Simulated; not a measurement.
# Cd6P2Cl6, a composed functional: a self-consistent calculation at fixed positions

Program: an electronic-structure code (development build), plane waves with its own PAW datasets. The cell is a slab in vacuum. It was generated, and needn't be a real material.

## Input

Lengths are in Å, energies in eV and positions fractional. Keys for the starting density, mixing and convergence are left out.

```yaml
crystal:
  lattice:
    - [10.541831, 0.0, 0.0]
    - [2.640741, 7.391574, 0.0]
    - [0.0, 0.0, 21.54119847]
  atoms:
    - { symbol: Cd, position: [0.794597, 0.134728, 0.52959305] }
    - { symbol: Cd, position: [0.278816, 0.700501, 0.52968757] }
    - { symbol: Cd, position: [0.242785, 0.150001, 0.5259144] }
    - { symbol: Cd, position: [0.030627, 0.547564, 0.39459272] }
    - { symbol: Cd, position: [0.938115, 0.523542, 0.60540729] }
    - { symbol: Cd, position: [0.638488, 0.676895, 0.44806199] }
    - { symbol: P, position: [0.111907, 0.528584, 0.52780623] }
    - { symbol: P, position: [0.40666, 0.868584, 0.52497128] }
    - { symbol: Cl, position: [0.758088, 0.402983, 0.59506519] }
    - { symbol: Cl, position: [0.711802, 0.945543, 0.60308485] }
    - { symbol: Cl, position: [0.529751, 0.233825, 0.49507996] }
    - { symbol: Cl, position: [0.784186, 0.909085, 0.4329749] }
    - { symbol: Cl, position: [0.781928, 0.415318, 0.4481103] }
    - { symbol: Cl, position: [0.987891, 0.98605, 0.56671493] }
kpoints:
  mp_grid: { grid: [2, 3, 1], shift: [0.0, 0.5, 0.0] }
magnetization:
  spin_polarized: false
scf:
  occupations: { method: methfessel_paxton, width: 0.0255 }
  lower_state_search: "off"
hamiltonian:
  pseudopotentials: { kind: paw }
  xc: { exchange: { rpw86: 0.6, slater: 0.4 }, correlation: pbe }
efield:
  axis: 3
  dipole_correction: true
basis:
  ecutwfc: 420
```

## Result

- Free energy: -57132.1489 eV per cell, -4080.8678 eV per atom (its zero depends on the PAW datasets)
- Energy extrapolated to zero smearing: -57132.1491 eV per cell
- Valence electrons: 172
- k-points at the start of the run: 4
- Spin: not polarised

Electrons near each atom are the smooth valence density's integral over a sphere (radii in Å: Cd 1.40, P 1.39, Cl 1.28). The spheres may overlap, only waves up to 11 Å⁻¹ are summed, and the values aren't ionic charges.

| Atom | Electrons |
|---|---|
| Cd 1 | 18.94 |
| Cd 2 | 18.88 |
| Cd 3 | 18.69 |
| Cd 4 | 18.48 |
| Cd 5 | 18.62 |
| Cd 6 | 18.79 |
| P 7 | 4.20 |
| P 8 | 4.58 |
| Cl 9 | 6.23 |
| Cl 10 | 6.11 |
| Cl 11 | 6.09 |
| Cl 12 | 6.10 |
| Cl 13 | 6.37 |
| Cl 14 | 6.33 |

Long-wave Fourier components of the smooth valence density, as the integral over the cell of the density times exp(-iG·r), in electrons:

| h k l | d, Å | Re | Im |
|---|---|---|---|
| 0 0 1 | 21.541 | -156 | 11.5 |
| 0 0 2 | 10.771 | 113 | -19.7 |
| 1 0 0 | 9.927 | 27.7 | 21.1 |
| 1 0 1 | 9.016 | -21.1 | -11.5 |
| 1 0 -1 | 9.016 | -19.0 | -20.9 |
| 0 1 0 | 7.392 | -19.8 | 10.2 |
| 1 0 2 | 7.300 | -1.44 | -5.42 |
| 1 0 -2 | 7.300 | 3.24 | 12.9 |
| 1 1 0 | 7.202 | -17.7 | -7.09 |
| 0 0 3 | 7.180 | -60.2 | 23.0 |
| 0 1 1 | 6.991 | 21.8 | 0.02 |
| 0 1 -1 | 6.991 | 4.60 | -15.5 |
| 1 1 1 | 6.830 | 13.6 | 15.0 |
| 1 1 -1 | 6.830 | 7.99 | 0.19 |

This state isn't known to be the ground state.
